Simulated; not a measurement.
# F6Rb2KCr, a composed functional: a self-consistent calculation at fixed positions

Program: an electronic-structure code (development build), plane waves with its own PAW datasets. The cell is strained, with displaced atoms. It was generated, and needn't be a real material.

## Input

Lengths are in Å, energies in eV and positions fractional. Keys for the starting density, mixing and convergence are left out.

```yaml
crystal:
  lattice:
    - [0.009254, 4.353194, 4.355365]
    - [4.332491, -0.001244, 4.365863]
    - [4.332173, 4.363374, -0.000926]
  atoms:
    - { symbol: F, position: [0.73477, 0.258117, 0.208775] }
    - { symbol: F, position: [0.231483, 0.768421, 0.23025] }
    - { symbol: F, position: [0.219771, 0.758507, 0.803576] }
    - { symbol: F, position: [0.80067, 0.200072, 0.744987] }
    - { symbol: F, position: [0.225134, 0.242444, 0.772112] }
    - { symbol: F, position: [0.82854, 0.789437, 0.21126] }
    - { symbol: Rb, position: [0.241081, 0.278349, 0.270558] }
    - { symbol: Rb, position: [0.773417, 0.705923, 0.718291] }
    - { symbol: K, position: [0.482374, 0.546826, 0.484492] }
    - { symbol: Cr, position: [0.977361, 0.053735, 0.980618] }
kpoints:
  mp_grid: { grid: [4, 4, 4], shift: [0.0, 0.5, 0.5] }
magnetization:
  spin_polarized: false
scf:
  occupations: { method: gaussian, width: 0.0123 }
  lower_state_search: "off"
hamiltonian:
  pseudopotentials: { kind: paw }
  xc: { exchange: r2scan, correlation: pbe }
basis:
  ecutwfc: 500
```

## Result

- Free energy: -16348.2467 eV per cell, -1634.8247 eV per atom (its zero depends on the PAW datasets)
- Energy extrapolated to zero smearing: -16348.2441 eV per cell
- Valence electrons: 83
- k-points at the start of the run: 32
- Spin: not polarised

Electrons near each atom are the smooth valence density's integral over a sphere (radii in Å: F 0.96, Rb 1.40, K 1.40, Cr 1.40). The spheres may overlap, only waves up to 11 Å⁻¹ are summed, and the values aren't ionic charges.

| Atom | Electrons |
|---|---|
| F 1 | 6.78 |
| F 2 | 6.75 |
| F 3 | 6.75 |
| F 4 | 6.78 |
| F 5 | 6.76 |
| F 6 | 6.79 |
| Rb 7 | 7.47 |
| Rb 8 | 7.48 |
| K 9 | 8.04 |
| Cr 10 | 14.19 |

Long-wave Fourier components of the smooth valence density, as its integral over the cell times exp(-iG·r), in electrons:

| h k l | d, Å | Re | Im |
|---|---|---|---|
| 0 1 0 | 5.027 | 5.96 | -1.72 |
| 0 0 1 | 5.026 | 9.31 | 0.66 |
| 1 1 1 | 5.025 | 15.7 | -0.68 |
| 1 0 0 | 5.011 | 13.4 | -0.23 |
| 1 1 0 | 4.361 | 20.1 | 0.74 |
| 1 0 1 | 4.359 | 17.7 | 4.45 |
| 0 1 1 | 4.328 | 19.1 | -1.84 |
| 0 1 -1 | 3.087 | 11.2 | -4.77 |
| 2 1 1 | 3.079 | 14.5 | 6.60 |
| 1 2 1 | 3.075 | 11.2 | 0.11 |
| 1 1 2 | 3.074 | 12.5 | -2.59 |
| 1 0 -1 | 3.068 | 13.8 | -2.17 |
| 1 -1 0 | 3.068 | 11.2 | 4.68 |
| 1 2 0 | 2.631 | 1.77 | 0.26 |

This state isn't known to be the ground state.
